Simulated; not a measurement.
# O2, r2SCAN: a self-consistent calculation at fixed positions

Program: an electronic-structure code (development build), plane waves with its own PAW datasets. The system is an isolated atom, molecule or cluster in a periodic box.

## Input

Lengths are in Å, energies in eV and positions fractional. Keys for the starting density, mixing and convergence are left out.

```yaml
crystal:
  lattice:
    - [12.770621, 0.0, 0.0]
    - [0.0, 12.220396, 0.0]
    - [0.0, 0.0, 8.960313]
  atoms:
    - { symbol: O, position: [0.866154, 0.811951, 0.614361] }
    - { symbol: O, position: [0.761827, 0.73519, 0.655249] }
kpoints:
  mp_grid: { grid: [1, 1, 1], shift: [0.0, 0.0, 0.0] }
magnetization:
  spin_polarized: false
scf:
  occupations: { method: gaussian, width: 0.1088 }
  lower_state_search: "off"
hamiltonian:
  pseudopotentials: { kind: paw }
  xc: r2scan
basis:
  ecutwfc: 500
```

## Result

- Free energy: -1127.1355 eV per cell, -563.5678 eV per atom (its zero depends on the PAW datasets)
- Energy extrapolated to zero smearing: -1127.0742 eV per cell
- Valence electrons: 12
- k-points at the start of the run: 1
- Spin: not polarised

Electrons near each atom are the smooth valence density's integral over a sphere (radii in Å: O 0.95). The spheres may overlap, only waves up to 11 Å⁻¹ are summed, and the values aren't ionic charges.

| Atom | Electrons |
|---|---|
| O 1 | 5.13 |
| O 2 | 5.13 |

Long-wave Fourier components of the smooth valence density, as its integral over the cell times exp(-iG·r), in electrons:

| h k l | d, Å | Re | Im |
|---|---|---|---|
| 1 0 0 | 12.771 | 4.36 | 10.2 |
| 0 1 0 | 12.220 | 1.68 | 11.3 |
| 0 0 1 | 8.960 | -7.54 | 8.53 |
| 1 1 0 | 8.829 | -8.27 | 5.07 |
| 1 -1 0 | 8.829 | 11.1 | -2.87 |
| 1 0 1 | 7.335 | -10.5 | -3.48 |
| 1 0 -1 | 7.335 | 4.35 | -9.13 |
| 0 1 1 | 7.226 | -9.35 | -6.07 |
| 0 1 -1 | 7.226 | 6.74 | -8.02 |
| 2 0 0 | 6.385 | -6.08 | 6.32 |
| 1 1 1 | 6.289 | 1.72 | -9.80 |
| 1 1 -1 | 6.289 | 8.09 | 2.48 |
| 1 -1 1 | 6.289 | -4.96 | 9.78 |
| 1 -1 -1 | 6.289 | -8.90 | -5.99 |

This state isn't known to be the ground state.
